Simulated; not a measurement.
# FeB2, a composed functional: a self-consistent calculation at fixed positions

Program: an electronic-structure code (development build), plane waves with its own PAW datasets. The cell is a known structure type with other elements put in, at an estimated volume. It was generated, and needn't be a real material.

## Input

Lengths are in Å, energies in eV and positions fractional. Keys for the starting density, mixing and convergence are left out.

```yaml
crystal:
  lattice:
    - [2.913218, 0.0, 0.0]
    - [-1.456609, 2.522922, 0.0]
    - [0.0, 0.0, 3.326829]
  atoms:
    - { symbol: Fe, position: [0.0, 0.0, 0.0], spin: 4.0 }
    - { symbol: B, position: [0.3333, 0.6667, 0.5], spin: 0.0 }
    - { symbol: B, position: [0.6666, 0.3333, 0.5], spin: 0.0 }
kpoints:
  mp_grid: { grid: [7, 7, 5], shift: [0, 0, 0] }
magnetization:
  spin_polarized: true
scf:
  occupations: { method: cold, width: 0.1452 }
hamiltonian:
  pseudopotentials: { kind: paw }
  xc:
    exchange: hjs_pbesol
    correlation: pbesol
    exx: { coeff: 0.297, omega: 0.259 }
basis:
  ecutwfc: 420
```

## Result

- Free energy: -4766.0821 eV per cell, -1588.6940 eV per atom (its zero depends on the PAW datasets)
- Energy extrapolated to zero smearing: -4766.0810 eV per cell
- Valence electrons: 22
- k-points at the start of the run: 48
- Spin: collinear
- Total spin moment of the cell: about 3.6 μB

Electrons near each atom are the smooth valence density's integral over a sphere (radii in Å: Fe 1.40, B 1.15). The spheres may overlap, only waves up to 11 Å⁻¹ are summed, and the values aren't ionic charges. The spin moments are the program's own, from other spheres that don't overlap.

| Atom | Electrons | Spin moment, μB |
|---|---|---|
| Fe 1 | 15.72 | 3.40 |
| B 2 | 3.57 | 0.09 |
| B 3 | 3.57 | 0.09 |

Long-wave Fourier components of the smooth valence density, as its integral over the cell times exp(-iG·r), in electrons:

| h k l | d, Å | Re | Im |
|---|---|---|---|
| 0 0 1 | 3.327 | 8.62 | 0.00 |
| 0 1 0 | 2.523 | 9.07 | 0.00 |
| 1 0 0 | 2.523 | 9.07 | 0.00 |
| 1 -1 0 | 2.523 | 9.07 | 0.00 |
| 0 1 1 | 2.010 | 8.97 | 0.00 |
| 0 1 -1 | 2.010 | 8.97 | 0.00 |
| 1 0 1 | 2.010 | 8.97 | 0.00 |
| 1 0 -1 | 2.010 | 8.97 | 0.00 |
| 1 -1 1 | 2.010 | 8.97 | 0.00 |
| 1 -1 -1 | 2.010 | 8.97 | 0.00 |
| 0 0 2 | 1.663 | 7.45 | 0.00 |
| 1 1 0 | 1.457 | 5.61 | 0.00 |
| 1 -2 0 | 1.457 | 5.61 | 0.00 |
| 2 -1 0 | 1.457 | 5.61 | 0.00 |

This state isn't known to be the ground state.
